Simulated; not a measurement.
# GdPb3, PBE: a self-consistent calculation at fixed positions

Program: an electronic-structure code (development build), plane waves with its own PAW datasets. The cell matches entry 1523856 of the Crystallography Open Database, at 1.037 times its volume per atom.

## Input

Lengths are in Å, energies in eV and positions fractional. Keys for the starting density, mixing and convergence are left out.

```yaml
crystal:
  lattice:
    - [4.88645, 0.0, 0.0]
    - [0.0, 4.88645, 0.0]
    - [0.0, 0.0, 4.88645]
  atoms:
    - { symbol: Gd, position: [0.0, 0.0, 0.0] }
    - { symbol: Pb, position: [0.0, 0.5, 0.5] }
    - { symbol: Pb, position: [0.5, 0.0, 0.5] }
    - { symbol: Pb, position: [0.5, 0.5, 0.0] }
kpoints:
  mp_grid: { grid: [4, 4, 4], shift: [0.5, 0.5, 0.5] }
magnetization:
  spin_polarized: false
scf:
  occupations: { method: fermi_dirac }
  lower_state_search: "off"
hamiltonian:
  pseudopotentials: { kind: paw }
  xc: pbe
basis:
  ecutwfc: 420
```

## Result

- Free energy: -45046.1556 eV per cell, -11261.5389 eV per atom (its zero depends on the PAW datasets)
- Energy extrapolated to zero smearing: -45045.7188 eV per cell
- Valence electrons: 60
- k-points at the start of the run: 4
- Spin: not polarised

Electrons near each atom are the smooth valence density's integral over a sphere (radii in Å: Gd 1.40, Pb 1.40). The spheres may overlap, only waves up to 11 Å⁻¹ are summed, and the values aren't ionic charges.

| Atom | Electrons |
|---|---|
| Gd 1 | 15.83 |
| Pb 2 | 12.04 |
| Pb 3 | 12.04 |
| Pb 4 | 12.04 |

Long-wave Fourier components of the smooth valence density, as its integral over the cell times exp(-iG·r), in electrons:

| h k l | d, Å | Re | Im |
|---|---|---|---|
| 0 0 1 | 4.886 | 3.45 | 0.00 |
| 0 1 0 | 4.886 | 3.45 | 0.00 |
| 1 0 0 | 4.886 | 3.45 | 0.00 |
| 0 1 1 | 3.455 | 3.12 | 0.00 |
| 0 1 -1 | 3.455 | 3.12 | 0.00 |
| 1 0 1 | 3.455 | 3.12 | 0.00 |
| 1 0 -1 | 3.455 | 3.12 | 0.00 |
| 1 1 0 | 3.455 | 3.12 | 0.00 |
| 1 -1 0 | 3.455 | 3.12 | 0.00 |
| 1 1 1 | 2.821 | 30.9 | 0.00 |
| 1 1 -1 | 2.821 | 30.9 | 0.00 |
| 1 -1 1 | 2.821 | 30.9 | 0.00 |
| 1 -1 -1 | 2.821 | 30.9 | 0.00 |
| 0 0 2 | 2.443 | 26.1 | 0.00 |

This state isn't known to be the ground state.
